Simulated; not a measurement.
# H3LiEu, r2SCAN +U with spin-orbit coupling: a self-consistent calculation at fixed positions

Program: an electronic-structure code (development build), plane waves with its own PAW datasets. The cell is strained, with displaced atoms. It was generated, and needn't be a real material.

## Input

Lengths are in Å, energies in eV and positions fractional. Keys for the starting density, mixing and convergence are left out.

```yaml
crystal:
  lattice:
    - [3.747355, 0.019775, 0.045099]
    - [0.019775, 3.831176, -0.041687]
    - [0.045099, -0.041687, 3.713369]
  atoms:
    - { symbol: H, position: [0.505357, 0.985699, 0.004807] }
    - { symbol: H, position: [0.026175, 0.557766, 0.970972] }
    - { symbol: H, position: [0.968871, 0.97691, 0.502341] }
    - { symbol: Li, position: [0.988849, 0.009579, 0.01554] }
    - { symbol: Eu, position: [0.497454, 0.53173, 0.500906] }
kpoints:
  mp_grid: { grid: [5, 5, 5], shift: [0.5, 0.0, 0.0] }
magnetization:
  noncollinear: true
  spin_orbit: true
scf:
  occupations: { method: fermi_dirac }
hamiltonian:
  pseudopotentials: { kind: paw_fr }
  xc: r2scan
  hubbard:
    projectors: all-electron-ortho-atomic
    sites: [{ species: Eu, l: f, u: 5.53, j: 0.76 }]
basis:
  ecutwfc: 500
```

## Result

- Free energy: -9011.1784 eV per cell, -1802.2357 eV per atom (its zero depends on the PAW datasets)
- Energy extrapolated to zero smearing: -9011.1227 eV per cell
- Valence electrons: 23
- k-points at the start of the run: 63
- Spin: spinor wavefunctions, with every site's spin moment under 0.01 μB

Electrons near each atom are the smooth valence density's integral over a sphere (radii in Å: H 0.66, Li 1.40, Eu 1.40). The spheres may overlap, only waves up to 11 Å⁻¹ are summed, and the values aren't ionic charges.

| Atom | Electrons |
|---|---|
| H 1 | 0.65 |
| H 2 | 0.65 |
| H 3 | 0.65 |
| Li 4 | 3.16 |
| Eu 5 | 14.62 |

Eigenvalues of the Hubbard occupation matrices (spin and orbital together):

- Eu 5 4f: 0.01 0.01 0.01 0.01 0.01 0.01 0.12 0.12 1.00 1.00 1.00 1.00 1.00 1.00

Long-wave Fourier components of the smooth valence density, as its integral over the cell times exp(-iG·r), in electrons:

| h k l | d, Å | Re | Im |
|---|---|---|---|
| 0 1 0 | 3.830 | -8.24 | 2.70 |
| 1 0 0 | 3.746 | -8.39 | 0.02 |
| 0 0 1 | 3.712 | -8.34 | 0.00 |
| 0 1 -1 | 2.696 | 9.60 | -1.24 |
| 1 1 0 | 2.693 | 9.56 | -0.98 |
| 1 0 1 | 2.670 | 9.57 | -0.04 |
| 1 -1 0 | 2.664 | 9.37 | 2.04 |
| 0 1 1 | 2.636 | 9.29 | -1.92 |
| 1 0 -1 | 2.605 | 9.29 | 0.09 |
| 1 -1 1 | 2.199 | -6.61 | -1.48 |
| 1 1 1 | 2.182 | -6.54 | 1.09 |
| 1 1 -1 | 2.178 | -6.43 | 1.46 |
| 1 -1 -1 | 2.131 | -6.35 | -1.03 |
| 0 2 0 | 1.915 | 7.74 | -2.41 |

A later search on this cell and these settings reached a lower state, so the state above isn't the ground state.
